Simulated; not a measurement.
# ErO4Zn2Cl, a composed functional: a self-consistent calculation at fixed positions

Program: an electronic-structure code (development build), plane waves with its own PAW datasets. The cell is a slab in vacuum. It was generated, and needn't be a real material.

## Input

Lengths are in Å, energies in eV and positions fractional. Keys for the starting density, mixing and convergence are left out.

```yaml
crystal:
  lattice:
    - [3.435768, 0.0, 0.0]
    - [-0.244433, 8.783817, 0.0]
    - [0.0, 0.0, 12.758412]
  atoms:
    - { symbol: Er, position: [0.016952, 0.032783, 0.043799] }
    - { symbol: O, position: [0.521032, 0.163295, 0.016952] }
    - { symbol: O, position: [0.026982, 0.228931, 0.123305] }
    - { symbol: O, position: [0.518288, 0.899706, 0.077698] }
    - { symbol: O, position: [0.036475, 0.975239, 0.192698] }
    - { symbol: Zn, position: [0.513321, 0.331608, 0.097502] }
    - { symbol: Zn, position: [0.506457, 0.868062, 0.229699] }
    - { symbol: Cl, position: [0.006169, 0.597755, 0.165973] }
kpoints:
  mp_grid: { grid: [5, 2, 1], shift: [0.5, 0.5, 0.0] }
magnetization:
  spin_polarized: false
scf:
  occupations: { method: fermi_dirac }
  lower_state_search: "off"
hamiltonian:
  pseudopotentials: { kind: paw }
  xc:
    exchange: { pbe: { weight: 1.0, kappa: 0.689, mu: 0.2277 } }
    correlation: pbe
basis:
  ecutwfc: 420
```

## Result

- Free energy: -22080.5924 eV per cell, -2760.0740 eV per atom (its zero depends on the PAW datasets)
- Energy extrapolated to zero smearing: -22080.3479 eV per cell
- Valence electrons: 77
- k-points at the start of the run: 5
- Spin: not polarised

Electrons near each atom are the smooth valence density's integral over a sphere (radii in Å: Er 1.40, O 0.95, Zn 1.40, Cl 1.28). The spheres may overlap, only waves up to 11 Å⁻¹ are summed, and the values aren't ionic charges.

| Atom | Electrons |
|---|---|
| Er 1 | 20.90 |
| O 2 | 5.72 |
| O 3 | 5.66 |
| O 4 | 5.63 |
| O 5 | 5.65 |
| Zn 6 | 11.75 |
| Zn 7 | 11.34 |
| Cl 8 | 6.09 |

Long-wave Fourier components of the smooth valence density, as its integral over the cell times exp(-iG·r), in electrons:

| h k l | d, Å | Re | Im |
|---|---|---|---|
| 0 0 1 | 12.758 | 52.4 | -43.1 |
| 0 1 0 | 8.784 | 31.1 | -8.48 |
| 0 1 1 | 7.235 | 24.9 | -28.0 |
| 0 1 -1 | 7.235 | 20.0 | -0.98 |
| 0 0 2 | 6.379 | 11.4 | -43.9 |
| 0 1 2 | 5.162 | 1.82 | -29.9 |
| 0 1 -2 | 5.162 | 19.3 | -7.39 |
| 0 2 0 | 4.392 | 10.9 | 6.60 |
| 0 0 3 | 4.253 | -2.11 | -21.4 |
| 0 2 1 | 4.153 | 19.4 | -5.48 |
| 0 2 -1 | 4.153 | -1.88 | 2.01 |
| 0 1 3 | 3.828 | -7.29 | -11.2 |
| 0 1 -3 | 3.828 | 30.7 | -1.80 |
| 0 2 2 | 3.618 | 11.2 | -15.9 |

This state isn't known to be the ground state.
